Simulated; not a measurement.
# H2Br2, a composed functional: a self-consistent calculation at fixed positions

Program: an electronic-structure code (development build), plane waves with its own PAW datasets. The cell is a slab in vacuum. It was generated, and needn't be a real material.

## Input

Lengths are in Å, energies in eV and positions fractional. Keys for the starting density, mixing and convergence are left out.

```yaml
crystal:
  lattice:
    - [4.25083, 0.0, 0.0]
    - [0.594218, 4.157148, 0.0]
    - [0.0, 0.0, 20.55810784]
  atoms:
    - { symbol: H, position: [0.032279, 0.931915, 0.55336005] }
    - { symbol: H, position: [0.907286, 0.11673, 0.41346218] }
    - { symbol: Br, position: [0.287982, 0.790605, 0.58653783] }
    - { symbol: Br, position: [0.74639, 0.26694, 0.45446256] }
kpoints:
  mp_grid: { grid: [4, 4, 1], shift: [0.0, 0.5, 0.0] }
magnetization:
  spin_polarized: false
scf:
  occupations: { method: fermi_dirac, width: 0.0594 }
  lower_state_search: "off"
hamiltonian:
  pseudopotentials: { kind: paw }
  xc: { exchange: { pbe: 0.31, b88: 0.69 }, correlation: lda }
efield:
  axis: 3
  dipole_correction: true
  amplitude: 0.001
basis:
  ecutwfc: 420
```

## Result

- Free energy: -5695.0887 eV per cell, -1423.7722 eV per atom (its zero depends on the PAW datasets)
- Energy extrapolated to zero smearing: -5695.0887 eV per cell
- Valence electrons: 16
- k-points at the start of the run: 8
- Spin: not polarised

Electrons near each atom are the smooth valence density's integral over a sphere (radii in Å: H 0.66, Br 1.40). The spheres may overlap, only waves up to 11 Å⁻¹ are summed, and the values aren't ionic charges.

| Atom | Electrons |
|---|---|
| H 1 | 0.79 |
| H 2 | 0.96 |
| Br 3 | 6.28 |
| Br 4 | 6.42 |

Long-wave Fourier components of the smooth valence density, as its integral over the cell times exp(-iG·r), in electrons:

| h k l | d, Å | Re | Im |
|---|---|---|---|
| 0 0 1 | 20.558 | -14.2 | 1.46 |
| 0 0 2 | 10.279 | 9.65 | -2.01 |
| 0 0 3 | 6.853 | -3.93 | 1.27 |
| 0 0 4 | 5.139 | -1.06 | 0.39 |
| 1 0 0 | 4.208 | 0.17 | 0.28 |
| 0 1 0 | 4.157 | 1.85 | -0.33 |
| 1 0 1 | 4.123 | 3.56 | -1.19 |
| 1 0 -1 | 4.123 | -3.96 | -0.17 |
| 0 0 5 | 4.112 | 4.13 | -2.16 |
| 0 1 1 | 4.075 | -5.28 | 1.38 |
| 0 1 -1 | 4.075 | 2.14 | 0.00 |
| 1 0 2 | 3.894 | -6.07 | 2.45 |
| 1 0 -2 | 3.894 | 6.60 | 0.83 |
| 0 1 2 | 3.854 | 7.15 | -2.72 |

This state isn't known to be the ground state.
